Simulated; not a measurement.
# Bi2Ag2K4, PBE: a self-consistent calculation at fixed positions

Program: an electronic-structure code (development build), plane waves with its own PAW datasets. The cell is a slab in vacuum. It was generated, and needn't be a real material.

## Input

Lengths are in Å, energies in eV and positions fractional. Keys for the starting density, mixing and convergence are left out.

```yaml
crystal:
  lattice:
    - [6.79546, 0.0, 0.0]
    - [-0.011859, 6.380935, 0.0]
    - [0.0, 0.0, 22.37720921]
  atoms:
    - { symbol: Bi, position: [0.783214, 0.761708, 0.37985076] }
    - { symbol: Bi, position: [0.375153, 0.25896, 0.54522869] }
    - { symbol: Ag, position: [0.579627, 0.985221, 0.45484532] }
    - { symbol: Ag, position: [0.578792, 0.49002, 0.46365057] }
    - { symbol: K, position: [0.111917, 0.760609, 0.51577418] }
    - { symbol: K, position: [0.058084, 0.242191, 0.41013056] }
    - { symbol: K, position: [0.873964, 0.270262, 0.60223373] }
    - { symbol: K, position: [0.534425, 0.76591, 0.62014924] }
kpoints:
  mp_grid: { grid: [3, 3, 1], shift: [0.0, 0.5, 0.0] }
magnetization:
  spin_polarized: false
scf:
  occupations: { method: gaussian, width: 0.0395 }
hamiltonian:
  pseudopotentials: { kind: paw }
  xc: pbe
efield:
  axis: 3
  dipole_correction: true
  amplitude: 0.075
basis:
  ecutwfc: 420
```

## Result

- Free energy: -46125.7560 eV per cell, -5765.7195 eV per atom (its zero depends on the PAW datasets)
- Energy extrapolated to zero smearing: -46125.7529 eV per cell
- Valence electrons: 104
- k-points at the start of the run: 5
- Spin: not polarised

Electrons near each atom are the smooth valence density's integral over a sphere (radii in Å: Bi 1.40, Ag 1.40, K 1.40). The spheres may overlap, only waves up to 11 Å⁻¹ are summed, and the values aren't ionic charges.

| Atom | Electrons |
|---|---|
| Bi 1 | 12.87 |
| Bi 2 | 12.91 |
| Ag 3 | 18.02 |
| Ag 4 | 17.99 |
| K 5 | 7.83 |
| K 6 | 7.81 |
| K 7 | 7.82 |
| K 8 | 7.81 |

Long-wave Fourier components of the smooth valence density, as its integral over the cell times exp(-iG·r), in electrons:

| h k l | d, Å | Re | Im |
|---|---|---|---|
| 0 0 1 | 22.377 | -91.3 | -8.16 |
| 0 0 2 | 11.189 | 59.9 | 14.1 |
| 0 0 3 | 7.459 | -24.6 | -16.6 |
| 1 0 0 | 6.795 | -26.5 | 19.5 |
| 1 0 1 | 6.502 | 36.0 | -16.5 |
| 1 0 -1 | 6.502 | 15.4 | -12.9 |
| 0 1 0 | 6.381 | 0.83 | 0.40 |
| 0 1 1 | 6.136 | 7.00 | 0.02 |
| 0 1 -1 | 6.136 | -7.59 | 3.93 |
| 1 0 2 | 5.808 | -40.7 | 3.39 |
| 1 0 -2 | 5.808 | -6.66 | 2.96 |
| 0 0 4 | 5.594 | -0.88 | 16.6 |
| 0 1 2 | 5.543 | -12.2 | -3.57 |
| 0 1 -2 | 5.543 | 10.1 | -10.1 |

This state isn't known to be the ground state.
